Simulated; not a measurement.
# Mn2C2O6, a composed functional: a self-consistent calculation at fixed positions

Program: an electronic-structure code (development build), plane waves with its own PAW datasets. The cell is a slab in vacuum. It was generated, and needn't be a real material.

## Input

Lengths are in Å, energies in eV and positions fractional. Keys for the starting density, mixing and convergence are left out.

```yaml
crystal:
  lattice:
    - [4.926458, 0.0, 0.0]
    - [-2.468812, 4.168575, 0.0]
    - [0.0, 0.0, 21.24433702]
  atoms:
    - { symbol: Mn, position: [0.884925, 0.114155, 0.46721522] }
    - { symbol: Mn, position: [0.251071, 0.8, 0.59989338] }
    - { symbol: C, position: [0.248493, 0.785071, 0.41039196] }
    - { symbol: C, position: [0.578249, 0.45136, 0.53782126] }
    - { symbol: O, position: [0.499059, 0.82317, 0.40356406] }
    - { symbol: O, position: [0.206476, 0.078285, 0.41091984] }
    - { symbol: O, position: [0.924908, 0.508301, 0.40010663] }
    - { symbol: O, position: [0.266442, 0.428141, 0.53567662] }
    - { symbol: O, position: [0.560491, 0.173709, 0.53515489] }
    - { symbol: O, position: [0.819144, 0.714049, 0.53319878] }
kpoints:
  mp_grid: { grid: [4, 4, 1], shift: [0.5, 0.0, 0.0] }
magnetization:
  spin_polarized: false
scf:
  occupations: { method: fermi_dirac }
  lower_state_search: "off"
hamiltonian:
  pseudopotentials: { kind: paw }
  xc: { exchange: { rpw86: 0.14, pbe: 0.86 }, correlation: lyp }
efield:
  axis: 3
  dipole_correction: true
basis:
  ecutwfc: 420
```

## Result

- Free energy: -11711.1227 eV per cell, -1171.1123 eV per atom (its zero depends on the PAW datasets)
- Energy extrapolated to zero smearing: -11710.8088 eV per cell
- Valence electrons: 74
- k-points at the start of the run: 8
- Spin: not polarised

Electrons near each atom are the smooth valence density's integral over a sphere (radii in Å: Mn 1.40, C 1.06, O 0.95). The spheres may overlap, only waves up to 11 Å⁻¹ are summed, and the values aren't ionic charges.

| Atom | Electrons |
|---|---|
| Mn 1 | 14.01 |
| Mn 2 | 13.84 |
| C 3 | 5.24 |
| C 4 | 5.55 |
| O 5 | 6.05 |
| O 6 | 5.56 |
| O 7 | 5.55 |
| O 8 | 5.67 |
| O 9 | 5.89 |
| O 10 | 5.98 |

Long-wave Fourier components of the smooth valence density, as the integral over the cell of the density times exp(-iG·r), in electrons:

| h k l | d, Å | Re | Im |
|---|---|---|---|
| 0 0 1 | 21.244 | -65.9 | -1.80 |
| 0 0 2 | 10.622 | 44.9 | 2.77 |
| 0 0 3 | 7.081 | -19.0 | -2.26 |
| 0 0 4 | 5.311 | -3.21 | 0.13 |
| 0 0 5 | 4.249 | 15.5 | 2.97 |
| 1 -1 0 | 4.244 | -10.9 | 1.88 |
| 1 0 0 | 4.239 | 4.31 | -6.80 |
| 0 1 0 | 4.169 | 8.98 | 5.98 |
| 1 -1 1 | 4.162 | 11.9 | -5.43 |
| 1 -1 -1 | 4.162 | 3.55 | -0.07 |
| 1 0 1 | 4.157 | 1.41 | 0.28 |
| 1 0 -1 | 4.157 | -9.59 | 7.66 |
| 0 1 1 | 4.091 | -12.9 | -5.05 |
| 0 1 -1 | 4.091 | -3.13 | -1.21 |

This state isn't known to be the ground state. Spin polarisation was switched off, and a magnetic state may lie much lower.
